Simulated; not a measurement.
# Li8Ga8S16, r2SCAN: a self-consistent calculation at fixed positions

Program: an electronic-structure code (development build), plane waves with its own PAW datasets. The cell is a slab in vacuum. It was generated, and needn't be a real material.

## Input

Lengths are in Å, energies in eV and positions fractional. Keys for the starting density, mixing and convergence are left out.

```yaml
crystal:
  lattice:
    - [7.80449, 0.0, 0.0]
    - [0.341966, 6.138693, 0.0]
    - [0.0, 0.0, 24.533111]
  atoms:
    - { symbol: Li, position: [0.141709, 0.113076, 0.041768] }
    - { symbol: Li, position: [0.139942, 0.081723, 0.307303] }
    - { symbol: Li, position: [0.853691, 0.589799, 0.087474] }
    - { symbol: Li, position: [0.835824, 0.590796, 0.348137] }
    - { symbol: Li, position: [0.656256, 0.604158, 0.214035] }
    - { symbol: Li, position: [0.641265, 0.542537, 0.47923] }
    - { symbol: Li, position: [0.363641, 0.077154, 0.176343] }
    - { symbol: Li, position: [0.342545, 0.054875, 0.438582] }
    - { symbol: Ga, position: [0.1101, 0.594813, 0.21191] }
    - { symbol: Ga, position: [0.122327, 0.520943, 0.479141] }
    - { symbol: Ga, position: [0.872313, 0.082412, 0.175395] }
    - { symbol: Ga, position: [0.863134, 0.038163, 0.445183] }
    - { symbol: Ga, position: [0.639866, 0.105032, 0.045038] }
    - { symbol: Ga, position: [0.600963, 0.091872, 0.305298] }
    - { symbol: Ga, position: [0.360837, 0.596, 0.090657] }
    - { symbol: Ga, position: [0.34721, 0.571038, 0.347024] }
    - { symbol: S, position: [0.634651, 0.981738, 0.216925] }
    - { symbol: S, position: [0.612758, 0.934006, 0.481033] }
    - { symbol: S, position: [0.374133, 0.481534, 0.165914] }
    - { symbol: S, position: [0.36701, 0.451699, 0.431107] }
    - { symbol: S, position: [0.130993, 0.516586, 0.041511] }
    - { symbol: S, position: [0.136963, 0.456468, 0.302927] }
    - { symbol: S, position: [0.865439, 0.01724, 0.08589] }
    - { symbol: S, position: [0.877916, 0.961589, 0.34673] }
    - { symbol: S, position: [0.113135, 0.937839, 0.210926] }
    - { symbol: S, position: [0.118325, 0.899923, 0.469528] }
    - { symbol: S, position: [0.876144, 0.451094, 0.173878] }
    - { symbol: S, position: [0.878759, 0.413854, 0.441564] }
    - { symbol: S, position: [0.607068, 0.487641, 0.048491] }
    - { symbol: S, position: [0.612487, 0.442413, 0.303838] }
    - { symbol: S, position: [0.375315, 0.979852, 0.078709] }
    - { symbol: S, position: [0.364664, 0.923279, 0.332367] }
kpoints:
  mp_grid: { grid: [3, 3, 1], shift: [0.0, 0.0, 0.0] }
magnetization:
  spin_polarized: false
scf:
  occupations: { method: gaussian, width: 0.0497 }
  lower_state_search: "off"
hamiltonian:
  pseudopotentials: { kind: paw }
  xc: r2scan
basis:
  ecutwfc: 500
```

## Result

- Free energy: -46485.0415 eV per cell, -1452.6575 eV per atom (its zero depends on the PAW datasets)
- Energy extrapolated to zero smearing: -46485.0377 eV per cell
- Valence electrons: 224
- k-points at the start of the run: 5
- Spin: not polarised

Electrons near each atom are the smooth valence density's integral over a sphere (radii in Å: Li 1.40, Ga 1.40, S 1.32). The spheres may overlap, only waves up to 11 Å⁻¹ are summed, and the values aren't ionic charges.

| Atom | Electrons |
|---|---|
| Li 1 | 2.86 |
| Li 2 | 3.31 |
| Li 3 | 3.01 |
| Li 4 | 2.89 |
| Li 5 | 3.11 |
| Li 6 | 2.87 |
| Li 7 | 2.89 |
| Li 8 | 2.95 |
| Ga 9 | 12.33 |
| Ga 10 | 12.06 |
| Ga 11 | 12.47 |
| Ga 12 | 12.25 |
| Ga 13 | 12.14 |
| Ga 14 | 12.31 |
| Ga 15 | 12.72 |
| Ga 16 | 12.53 |
| S 17 | 5.50 |
| S 18 | 5.32 |
| S 19 | 5.63 |
| S 20 | 5.46 |
| S 21 | 5.34 |
| S 22 | 5.51 |
| S 23 | 5.58 |
| S 24 | 5.36 |
| S 25 | 5.58 |
| S 26 | 5.43 |
| S 27 | 5.51 |
| S 28 | 5.43 |
| S 29 | 5.38 |
| S 30 | 5.48 |
| S 31 | 5.38 |
| S 32 | 5.53 |

Long-wave Fourier components of the smooth valence density, as its integral over the cell times exp(-iG·r), in electrons:

| h k l | d, Å | Re | Im |
|---|---|---|---|
| 0 0 1 | 24.533 | -8.37 | -137 |
| 0 0 2 | 12.267 | 10.5 | -4.70 |
| 0 0 3 | 8.178 | -13.9 | -47.4 |
| 1 0 0 | 7.792 | 1.71 | -1.87 |
| 1 0 1 | 7.427 | -15.9 | 4.69 |
| 1 0 -1 | 7.427 | -12.0 | 3.48 |
| 1 0 2 | 6.577 | 3.99 | -1.90 |
| 1 0 -2 | 6.577 | -1.55 | 5.29 |
| 0 1 0 | 6.139 | -1.71 | -0.14 |
| 0 0 4 | 6.133 | 12.4 | -3.43 |
| 0 1 1 | 5.955 | 1.68 | -4.71 |
| 0 1 -1 | 5.955 | 0.65 | -5.11 |
| 1 0 3 | 5.641 | -36.8 | 4.96 |
| 1 0 -3 | 5.641 | -35.4 | -7.06 |

This state isn't known to be the ground state.
